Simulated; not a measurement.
# Ir4Sn2Sb4, r2SCAN: a self-consistent calculation at fixed positions

Program: an electronic-structure code (development build), plane waves with its own PAW datasets. The cell is a known structure type with other elements put in, at an estimated volume. It was generated, and needn't be a real material.

## Input

Lengths are in Å, energies in eV and positions fractional. Keys for the starting density, mixing and convergence are left out.

```yaml
crystal:
  lattice:
    - [7.72659578, 0.0, 0.0]
    - [0.0, 7.72659578, 0.0]
    - [0.0, 0.0, 3.73377234]
  atoms:
    - { symbol: Ir, position: [0.374, 0.874, 0.0] }
    - { symbol: Ir, position: [0.126, 0.374, 0.0] }
    - { symbol: Ir, position: [0.626, 0.126, 0.0] }
    - { symbol: Ir, position: [0.874, 0.626, 0.0] }
    - { symbol: Sn, position: [0.0, 0.0, 0.0] }
    - { symbol: Sn, position: [0.5, 0.5, 0.0] }
    - { symbol: Sb, position: [0.169, 0.669, 0.5] }
    - { symbol: Sb, position: [0.331, 0.169, 0.5] }
    - { symbol: Sb, position: [0.831, 0.331, 0.5] }
    - { symbol: Sb, position: [0.669, 0.831, 0.5] }
kpoints:
  mp_grid: { grid: [3, 3, 5], shift: [0.5, 0.5, 0.5] }
magnetization:
  spin_polarized: false
scf:
  occupations: { method: fermi_dirac }
  lower_state_search: "off"
hamiltonian:
  pseudopotentials: { kind: paw }
  xc: r2scan
basis:
  ecutwfc: 500
```

## Result

- Free energy: -85865.1377 eV per cell, -8586.5138 eV per atom (its zero depends on the PAW datasets)
- Energy extrapolated to zero smearing: -85864.9957 eV per cell
- Valence electrons: 156
- k-points at the start of the run: 9
- Spin: not polarised

Electrons near each atom are the smooth valence density's integral over a sphere (radii in Å: Ir 1.40, Sn 1.40, Sb 1.40). The spheres may overlap, only waves up to 11 Å⁻¹ are summed, and the values aren't ionic charges.

| Atom | Electrons |
|---|---|
| Ir 1 | 15.84 |
| Ir 2 | 15.84 |
| Ir 3 | 15.84 |
| Ir 4 | 15.84 |
| Sn 5 | 12.08 |
| Sn 6 | 12.08 |
| Sb 7 | 12.98 |
| Sb 8 | 12.98 |
| Sb 9 | 12.98 |
| Sb 10 | 12.98 |

Long-wave Fourier components of the smooth valence density, as its integral over the cell times exp(-iG·r), in electrons:

| h k l | d, Å | Re | Im |
|---|---|---|---|
| 1 1 0 | 5.463 | -17.1 | 0.00 |
| 1 -1 0 | 5.463 | -17.1 | 0.00 |
| 0 2 0 | 3.863 | -3.31 | 0.00 |
| 2 0 0 | 3.863 | -3.31 | 0.00 |
| 0 0 1 | 3.734 | 25.6 | 0.00 |
| 1 2 0 | 3.455 | 3.07 | 0.00 |
| 1 -2 0 | 3.455 | -3.07 | 0.00 |
| 2 1 0 | 3.455 | -3.07 | 0.00 |
| 2 -1 0 | 3.455 | 3.07 | 0.00 |
| 1 1 1 | 3.083 | 4.99 | 0.00 |
| 1 1 -1 | 3.083 | 4.99 | 0.00 |
| 1 -1 1 | 3.083 | 4.99 | 0.00 |
| 1 -1 -1 | 3.083 | 4.99 | 0.00 |
| 2 2 0 | 2.732 | 23.8 | 0.00 |

This state isn't known to be the ground state.
